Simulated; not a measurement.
# CsBr, a composed functional: a self-consistent calculation at fixed positions

Program: an electronic-structure code (development build), plane waves with its own PAW datasets. The cell is a known structure type with other elements put in, at an estimated volume. It was generated, and needn't be a real material.

## Input

Lengths are in Å, energies in eV and positions fractional. Keys for the starting density, mixing and convergence are left out.

```yaml
crystal:
  lattice:
    - [4.594117, 0.0, 0.0]
    - [0.0, 4.594117, 0.0]
    - [0.0, 0.0, 4.594117]
  atoms:
    - { symbol: Cs, position: [0.0, 0.0, 0.0] }
    - { symbol: Br, position: [0.5, 0.5, 0.5] }
kpoints:
  mp_grid: { grid: [4, 4, 4], shift: [0.0, 0.0, 0.0] }
magnetization:
  spin_polarized: false
scf:
  occupations: { method: fermi_dirac }
  lower_state_search: "off"
hamiltonian:
  pseudopotentials: { kind: paw }
  xc: { exchange: { pbe: 0.34, b88: 0.66 }, correlation: pbe }
basis:
  ecutwfc: 420
```

## Result

- Free energy: -8480.4723 eV per cell, -4240.2361 eV per atom (its zero depends on the PAW datasets)
- Energy extrapolated to zero smearing: -8480.4723 eV per cell
- Valence electrons: 16
- k-points at the start of the run: 10
- Spin: not polarised

Electrons near each atom are the smooth valence density's integral over a sphere (radii in Å: Cs 1.40, Br 1.40). The spheres may overlap, only waves up to 11 Å⁻¹ are summed, and the values aren't ionic charges.

| Atom | Electrons |
|---|---|
| Cs 1 | 6.68 |
| Br 2 | 6.06 |

Long-wave Fourier components of the smooth valence density, as its integral over the cell times exp(-iG·r), in electrons:

| h k l | d, Å | Re | Im |
|---|---|---|---|
| 0 0 1 | 4.594 | 0.35 | 0.00 |
| 0 1 0 | 4.594 | 0.35 | 0.00 |
| 1 0 0 | 4.594 | 0.35 | 0.00 |
| 0 1 1 | 3.248 | 6.81 | 0.00 |
| 0 1 -1 | 3.248 | 6.81 | 0.00 |
| 1 0 1 | 3.248 | 6.81 | 0.00 |
| 1 0 -1 | 3.248 | 6.81 | 0.00 |
| 1 1 0 | 3.248 | 6.81 | 0.00 |
| 1 -1 0 | 3.248 | 6.81 | 0.00 |
| 1 1 1 | 2.652 | 0.14 | 0.00 |
| 1 1 -1 | 2.652 | 0.14 | 0.00 |
| 1 -1 1 | 2.652 | 0.14 | 0.00 |
| 1 -1 -1 | 2.652 | 0.14 | 0.00 |
| 0 0 2 | 2.297 | 2.73 | 0.00 |

This state isn't known to be the ground state.
